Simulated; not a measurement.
# CrI6Mg, r2SCAN: a self-consistent calculation at fixed positions

Program: an electronic-structure code (development build), plane waves with its own PAW datasets. The cell is a known structure type with other elements put in, at an estimated volume. It was generated, and needn't be a real material.

## Input

Lengths are in Å, energies in eV and positions fractional. Keys for the starting density, mixing and convergence are left out.

```yaml
crystal:
  lattice:
    - [7.439226, 0.0, 0.0]
    - [-3.719613, 6.442565, 0.0]
    - [0.0, -4.295039, 6.401738]
  atoms:
    - { symbol: Cr, position: [0.0, 0.0, 0.0] }
    - { symbol: I, position: [0.245, 0.9, 0.76] }
    - { symbol: I, position: [0.86, 0.105, 0.76] }
    - { symbol: I, position: [0.655, 0.515, 0.76] }
    - { symbol: I, position: [0.755, 0.1, 0.24] }
    - { symbol: I, position: [0.14, 0.895, 0.24] }
    - { symbol: I, position: [0.345, 0.485, 0.24] }
    - { symbol: Mg, position: [0.5, 0.0, 0.5] }
kpoints:
  mp_grid: { grid: [3, 4, 3], shift: [0.5, 0.5, 0.0] }
magnetization:
  spin_polarized: false
scf:
  occupations: { method: gaussian, width: 0.0127 }
  lower_state_search: "off"
hamiltonian:
  pseudopotentials: { kind: paw }
  xc: r2scan
basis:
  ecutwfc: 500
```

## Result

- Free energy: -50479.5879 eV per cell, -6309.9485 eV per atom (its zero depends on the PAW datasets)
- Energy extrapolated to zero smearing: -50479.5870 eV per cell
- Valence electrons: 126
- k-points at the start of the run: 18
- Spin: not polarised

Electrons near each atom are the smooth valence density's integral over a sphere (radii in Å: Cr 1.40, I 1.40, Mg 1.40). The spheres may overlap, only waves up to 11 Å⁻¹ are summed, and the values aren't ionic charges.

| Atom | Electrons |
|---|---|
| Cr 1 | 13.06 |
| I 2 | 15.10 |
| I 3 | 15.10 |
| I 4 | 15.10 |
| I 5 | 15.10 |
| I 6 | 15.10 |
| I 7 | 15.10 |
| Mg 8 | 8.82 |

Long-wave Fourier components of the smooth valence density, as its integral over the cell times exp(-iG·r), in electrons:

| h k l | d, Å | Re | Im |
|---|---|---|---|
| 0 0 1 | 6.402 | 9.25 | 0.00 |
| 0 1 -1 | 6.108 | 6.74 | 0.00 |
| 1 0 0 | 6.108 | 6.74 | 0.00 |
| 1 -1 0 | 6.108 | 6.74 | 0.00 |
| 0 1 0 | 5.350 | 37.3 | 0.00 |
| 1 0 -1 | 5.350 | 37.3 | 0.00 |
| 1 -1 1 | 5.350 | 37.3 | 0.00 |
| 1 0 1 | 3.850 | 3.92 | 0.00 |
| 1 -1 -1 | 3.850 | 3.92 | 0.00 |
| 0 1 -2 | 3.850 | 3.93 | 0.00 |
| 1 1 -1 | 3.720 | -13.1 | 0.00 |
| 1 -2 1 | 3.720 | -13.1 | 0.00 |
| 2 -1 0 | 3.720 | -13.1 | 0.00 |
| 0 1 1 | 3.299 | 1.87 | 0.00 |

This state isn't known to be the ground state.
